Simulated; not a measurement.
# BaMg2Li2Si2, PBE: a self-consistent calculation at fixed positions

Program: an electronic-structure code (development build), plane waves with its own PAW datasets. The cell matches entry 8101152 of the Crystallography Open Database, at 1.011 times its volume per atom.

## Input

Lengths are in Å, energies in eV and positions fractional. Keys for the starting density, mixing and convergence are left out.

```yaml
crystal:
  lattice:
    - [2.297126, 3.978735, 0.0]
    - [-2.297126, 3.978735, 0.0]
    - [-2.297126, 1.326241, 8.714828]
  atoms:
    - { symbol: Ba, position: [0.0, 0.0, 0.0] }
    - { symbol: Mg, position: [0.86439, 0.27122, 0.59317] }
    - { symbol: Mg, position: [0.13561, 0.72878, 0.40683] }
    - { symbol: Li, position: [0.42941, 0.14118, 0.28823] }
    - { symbol: Li, position: [0.57059, 0.85882, 0.71177] }
    - { symbol: Si, position: [0.7579, 0.4842, 0.2737] }
    - { symbol: Si, position: [0.2421, 0.5158, 0.7263] }
kpoints:
  mp_grid: { grid: [5, 5, 2], shift: [0.0, 0.0, 0.0] }
magnetization:
  spin_polarized: false
scf:
  occupations: { method: fermi_dirac }
  lower_state_search: "off"
hamiltonian:
  pseudopotentials: { kind: paw }
  xc: pbe
basis:
  ecutwfc: 420
```

## Result

- Free energy: -11480.3646 eV per cell, -1640.0521 eV per atom (its zero depends on the PAW datasets)
- Energy extrapolated to zero smearing: -11480.3432 eV per cell
- Valence electrons: 44
- k-points at the start of the run: 18
- Spin: not polarised

Electrons near each atom are the smooth valence density's integral over a sphere (radii in Å: Ba 1.40, Mg 1.40, Li 1.40, Si 1.40). The spheres may overlap, only waves up to 11 Å⁻¹ are summed, and the values aren't ionic charges.

| Atom | Electrons |
|---|---|
| Ba 1 | 7.35 |
| Mg 2 | 8.94 |
| Mg 3 | 8.94 |
| Li 4 | 2.78 |
| Li 5 | 2.78 |
| Si 6 | 3.18 |
| Si 7 | 3.18 |

Long-wave Fourier components of the smooth valence density, as its integral over the cell times exp(-iG·r), in electrons:

| h k l | d, Å | Re | Im |
|---|---|---|---|
| 0 0 1 | 8.715 | -9.55 | 0.00 |
| 0 0 2 | 4.357 | 3.45 | 0.00 |
| 0 1 1 | 3.933 | 11.9 | 0.00 |
| 1 0 0 | 3.933 | 11.9 | 0.00 |
| 1 1 0 | 3.933 | 11.9 | 0.00 |
| 1 0 -1 | 3.806 | 1.63 | 0.00 |
| 1 1 1 | 3.806 | 1.63 | 0.00 |
| 0 1 0 | 3.806 | 1.62 | 0.00 |
| 0 1 2 | 3.399 | -7.97 | 0.00 |
| 1 0 1 | 3.399 | -7.97 | 0.00 |
| 1 1 -1 | 3.399 | -7.97 | 0.00 |
| 0 1 -1 | 3.166 | 0.34 | 0.00 |
| 1 0 -2 | 3.166 | 0.34 | 0.00 |
| 1 1 2 | 3.166 | 0.34 | 0.00 |

This state isn't known to be the ground state.
